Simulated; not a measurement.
# SnRbAs3, a composed functional: a self-consistent calculation at fixed positions

Program: an electronic-structure code (development build), plane waves with its own PAW datasets. The cell is a known structure type with other elements put in, then strained and with its atoms displaced. It was generated, and needn't be a real material.

## Input

Lengths are in Å, energies in eV and positions fractional. Keys for the starting density, mixing and convergence are left out.

```yaml
crystal:
  lattice:
    - [5.153363, 0.014056, -0.026841]
    - [0.014056, 5.191089, 0.00046]
    - [-0.026841, 0.00046, 5.145455]
  atoms:
    - { symbol: Sn, position: [0.961779, 0.00525, 0.997071] }
    - { symbol: Rb, position: [0.516586, 0.462837, 0.472347] }
    - { symbol: As, position: [0.505104, 0.000659, 0.028873] }
    - { symbol: As, position: [0.000978, 0.468335, 0.991195] }
    - { symbol: As, position: [0.980484, 0.031073, 0.506378] }
kpoints:
  mp_grid: { grid: [4, 4, 4], shift: [0.5, 0.0, 0.0] }
magnetization:
  spin_polarized: false
scf:
  occupations: { method: cold, width: 0.0123 }
  lower_state_search: "off"
hamiltonian:
  pseudopotentials: { kind: paw }
  xc: { exchange: r2scan, correlation: pbesol }
basis:
  ecutwfc: 500
```

## Result

- Free energy: -23940.0626 eV per cell, -4788.0125 eV per atom (its zero depends on the PAW datasets)
- Energy extrapolated to zero smearing: -23940.0627 eV per cell
- Valence electrons: 68
- k-points at the start of the run: 32
- Spin: not polarised

Electrons near each atom are the smooth valence density's integral over a sphere (radii in Å: Sn 1.40, Rb 1.40, As 1.40). The spheres may overlap, only waves up to 11 Å⁻¹ are summed, and the values aren't ionic charges.

| Atom | Electrons |
|---|---|
| Sn 1 | 12.53 |
| Rb 2 | 7.50 |
| As 3 | 14.05 |
| As 4 | 14.00 |
| As 5 | 13.98 |

Long-wave Fourier components of the smooth valence density, as its integral over the cell times exp(-iG·r), in electrons:

| h k l | d, Å | Re | Im |
|---|---|---|---|
| 0 1 0 | 5.191 | 17.7 | -7.04 |
| 1 0 0 | 5.153 | 17.1 | 5.26 |
| 0 0 1 | 5.145 | 17.3 | -2.04 |
| 1 1 0 | 3.667 | 3.22 | 0.04 |
| 1 0 -1 | 3.660 | 3.10 | -3.56 |
| 0 1 1 | 3.655 | 3.29 | -0.40 |
| 0 1 -1 | 3.654 | 3.33 | 1.95 |
| 1 -1 0 | 3.647 | 2.24 | 6.99 |
| 1 0 1 | 3.622 | 3.09 | 4.77 |
| 1 1 -1 | 2.997 | -26.1 | -0.79 |
| 1 -1 -1 | 2.986 | -24.7 | 1.62 |
| 1 1 1 | 2.976 | -25.4 | 1.44 |
| 1 -1 1 | 2.965 | -25.5 | 3.84 |
| 0 2 0 | 2.595 | 35.8 | 1.07 |

This state isn't known to be the ground state.
